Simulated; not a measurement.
# PbCu6O8, r2SCAN: a self-consistent calculation at fixed positions

Program: an electronic-structure code (development build), plane waves with its own PAW datasets. The cell is a slab in vacuum. It was generated, and needn't be a real material.

## Input

Lengths are in Å, energies in eV and positions fractional. Keys for the starting density, mixing and convergence are left out.

```yaml
crystal:
  lattice:
    - [5.925175, 0.0, 0.0]
    - [-2.777489, 10.050876, 0.0]
    - [0.0, 0.0, 13.007436]
  atoms:
    - { symbol: Pb, position: [0.238354, 0.594249, 0.171116] }
    - { symbol: Cu, position: [0.602992, 0.828227, 0.07744] }
    - { symbol: Cu, position: [0.737586, 0.096594, 0.172432] }
    - { symbol: Cu, position: [0.243602, 0.096885, 0.169937] }
    - { symbol: Cu, position: [0.103174, 0.827269, 0.074878] }
    - { symbol: Cu, position: [0.733279, 0.597622, 0.172704] }
    - { symbol: Cu, position: [0.099493, 0.326737, 0.074581] }
    - { symbol: O, position: [0.4181, 0.961886, 0.119862] }
    - { symbol: O, position: [0.783773, 0.687962, 0.029716] }
    - { symbol: O, position: [0.78493, 0.189696, 0.028066] }
    - { symbol: O, position: [0.28216, 0.191402, 0.023584] }
    - { symbol: O, position: [0.423823, 0.466117, 0.119059] }
    - { symbol: O, position: [0.9139, 0.458767, 0.12366] }
    - { symbol: O, position: [0.287777, 0.689621, 0.027177] }
    - { symbol: O, position: [0.920552, 0.957976, 0.121698] }
kpoints:
  mp_grid: { grid: [3, 2, 1], shift: [0.0, 0.0, 0.0] }
magnetization:
  spin_polarized: false
scf:
  occupations: { method: fermi_dirac }
  lower_state_search: "off"
hamiltonian:
  pseudopotentials: { kind: paw }
  xc: r2scan
basis:
  ecutwfc: 500
```

## Result

- Free energy: -56231.0396 eV per cell, -3748.7360 eV per atom (its zero depends on the PAW datasets)
- Energy extrapolated to zero smearing: -56230.8034 eV per cell
- Valence electrons: 176
- k-points at the start of the run: 4
- Spin: not polarised

Electrons near each atom are the smooth valence density's integral over a sphere (radii in Å: Pb 1.40, Cu 1.40, O 0.95). The spheres may overlap, only waves up to 11 Å⁻¹ are summed, and the values aren't ionic charges.

| Atom | Electrons |
|---|---|
| Pb 1 | 12.26 |
| Cu 2 | 18.34 |
| Cu 3 | 18.14 |
| Cu 4 | 18.16 |
| Cu 5 | 18.35 |
| Cu 6 | 18.26 |
| Cu 7 | 18.26 |
| O 8 | 5.54 |
| O 9 | 5.41 |
| O 10 | 5.30 |
| O 11 | 5.30 |
| O 12 | 5.56 |
| O 13 | 5.53 |
| O 14 | 5.52 |
| O 15 | 5.53 |

Long-wave Fourier components of the smooth valence density, as the integral over the cell of the density times exp(-iG·r), in electrons:

| h k l | d, Å | Re | Im |
|---|---|---|---|
| 0 0 1 | 13.007 | 123 | -107 |
| 0 1 0 | 10.051 | 12.8 | 13.1 |
| 0 1 1 | 7.953 | 14.7 | 4.60 |
| 0 1 -1 | 7.953 | 4.72 | 20.1 |
| 0 0 2 | 6.504 | 17.7 | -128 |
| 1 0 0 | 5.711 | 12.1 | -3.95 |
| 1 -1 0 | 5.654 | 6.43 | 12.3 |
| 0 1 2 | 5.460 | 12.0 | -0.87 |
| 0 1 -2 | 5.460 | -7.78 | 20.8 |
| 1 0 1 | 5.229 | 12.8 | -11.0 |
| 1 0 -1 | 5.229 | 9.70 | -1.63 |
| 1 -1 1 | 5.186 | 7.93 | 7.99 |
| 1 -1 -1 | 5.186 | 0.61 | 16.9 |
| 0 2 0 | 5.025 | -3.51 | -20.5 |

This state isn't known to be the ground state.
